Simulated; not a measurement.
# Ni, a composed functional: a self-consistent calculation at fixed positions

Program: an electronic-structure code (development build), plane waves with its own PAW datasets. The cell is a known structure type with other elements put in, at an estimated volume. It was generated, and needn't be a real material.

## Input

Lengths are in Å, energies in eV and positions fractional. Keys for the starting density, mixing and convergence are left out.

```yaml
crystal:
  lattice:
    - [0.0, 1.721891, 1.721891]
    - [1.721891, 0.0, 1.721891]
    - [1.721891, 1.721891, 0.0]
  atoms:
    - { symbol: Ni, position: [0.0, 0.0, 0.0] }
kpoints:
  mp_grid: { grid: [6, 6, 6], shift: [0, 0, 0] }
magnetization:
  spin_polarized: false
scf:
  occupations: { method: fermi_dirac }
hamiltonian:
  pseudopotentials: { kind: paw }
  xc:
    exchange: pbe
    correlation: pbe
    exx: { coeff: 0.153, omega: 0.129 }
basis:
  ecutwfc: 420
```

## Result

The hybrid ran on the mesh above. Its free energy and density were then corrected to a 9×9×9 mesh, by adding the change that a PBE run showed between the two meshes.

- Free energy: -5838.1981 eV per cell, -5838.1981 eV per atom (its zero depends on the PAW datasets)
- Valence electrons: 18
- k-points at the start of the run: 16
- Spin: not polarised

Electrons near each atom are the smooth valence density's integral over a sphere (radii in Å: Ni 1.38). The spheres may overlap, only waves up to 11 Å⁻¹ are summed, and the values aren't ionic charges.

| Atom | Electrons |
|---|---|
| Ni 1 | 18.27 |

Long-wave Fourier components of the smooth valence density, as its integral over the cell times exp(-iG·r), in electrons:

| h k l | d, Å | Re | Im |
|---|---|---|---|
| 0 1 0 | 1.988 | 10.4 | 0.00 |
| 1 0 0 | 1.988 | 10.4 | 0.00 |
| 0 0 1 | 1.988 | 10.4 | 0.00 |
| 1 1 1 | 1.988 | 10.4 | 0.00 |
| 0 1 1 | 1.722 | 9.13 | 0.00 |
| 1 0 1 | 1.722 | 9.13 | 0.00 |
| 1 1 0 | 1.722 | 9.13 | 0.00 |
| 0 1 -1 | 1.218 | 5.77 | 0.00 |
| 1 0 -1 | 1.218 | 5.77 | 0.00 |
| 1 2 1 | 1.218 | 5.77 | 0.00 |
| 1 -1 0 | 1.218 | 5.77 | 0.00 |
| 2 1 1 | 1.218 | 5.77 | 0.00 |
| 1 1 2 | 1.218 | 5.77 | 0.00 |
| 0 2 1 | 1.038 | 4.22 | 0.00 |

This state isn't known to be the ground state.
